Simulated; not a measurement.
# Rb2Hg2S2, a composed functional: a self-consistent calculation at fixed positions

Program: an electronic-structure code (development build), plane waves with its own PAW datasets. The cell is a known structure type with other elements put in, then strained and with its atoms displaced. It was generated, and needn't be a real material.

## Input

Lengths are in Å, energies in eV and positions fractional. Keys for the starting density, mixing and convergence are left out.

```yaml
crystal:
  lattice:
    - [3.482692, 4.210533, 0.019171]
    - [3.477143, -4.205996, -0.013686]
    - [-0.005449, -0.026693, -6.955337]
  atoms:
    - { symbol: Rb, position: [0.390103, 0.625485, 0.757048] }
    - { symbol: Rb, position: [0.594054, 0.36253, 0.243275] }
    - { symbol: Hg, position: [0.989876, 0.968073, 0.014318] }
    - { symbol: Hg, position: [0.004968, 0.995579, 0.503578] }
    - { symbol: S, position: [0.803854, 0.227892, 0.756531] }
    - { symbol: S, position: [0.224872, 0.797709, 0.270223] }
kpoints:
  mp_grid: { grid: [4, 4, 3], shift: [0.5, 0.5, 0.0] }
magnetization:
  spin_polarized: false
scf:
  occupations: { method: fermi_dirac, width: 0.0133 }
  lower_state_search: "off"
hamiltonian:
  pseudopotentials: { kind: paw }
  xc: { exchange: r2scan, correlation: pbe }
basis:
  ecutwfc: 500
```

## Result

- Free energy: -36021.1033 eV per cell, -6003.5172 eV per atom (its zero depends on the PAW datasets)
- Energy extrapolated to zero smearing: -36021.1024 eV per cell
- Valence electrons: 70
- k-points at the start of the run: 24
- Spin: not polarised

Electrons near each atom are the smooth valence density's integral over a sphere (radii in Å: Rb 1.40, Hg 1.40, S 1.32). The spheres may overlap, only waves up to 11 Å⁻¹ are summed, and the values aren't ionic charges.

| Atom | Electrons |
|---|---|
| Rb 1 | 7.47 |
| Rb 2 | 7.47 |
| Hg 3 | 18.63 |
| Hg 4 | 18.58 |
| S 5 | 5.25 |
| S 6 | 5.37 |

Long-wave Fourier components of the smooth valence density, as its integral over the cell times exp(-iG·r), in electrons:

| h k l | d, Å | Re | Im |
|---|---|---|---|
| 0 0 1 | 6.955 | 0.16 | -1.13 |
| 1 0 0 | 5.367 | 25.6 | -0.06 |
| 0 1 0 | 5.360 | 26.6 | 3.44 |
| 1 0 -1 | 4.262 | 0.53 | 2.09 |
| 0 1 1 | 4.253 | -0.98 | 0.00 |
| 0 1 -1 | 4.238 | -0.46 | 4.05 |
| 1 0 1 | 4.236 | -1.29 | 2.23 |
| 1 -1 0 | 4.208 | 24.6 | -2.94 |
| 1 -1 -1 | 3.613 | 13.7 | 0.23 |
| 1 -1 1 | 3.588 | -13.1 | -1.90 |
| 1 1 0 | 3.480 | 43.4 | 3.34 |
| 0 0 2 | 3.478 | 11.2 | -1.96 |
| 1 1 -1 | 3.114 | -2.43 | 4.20 |
| 1 1 1 | 3.110 | 1.68 | 2.79 |

This state isn't known to be the ground state.
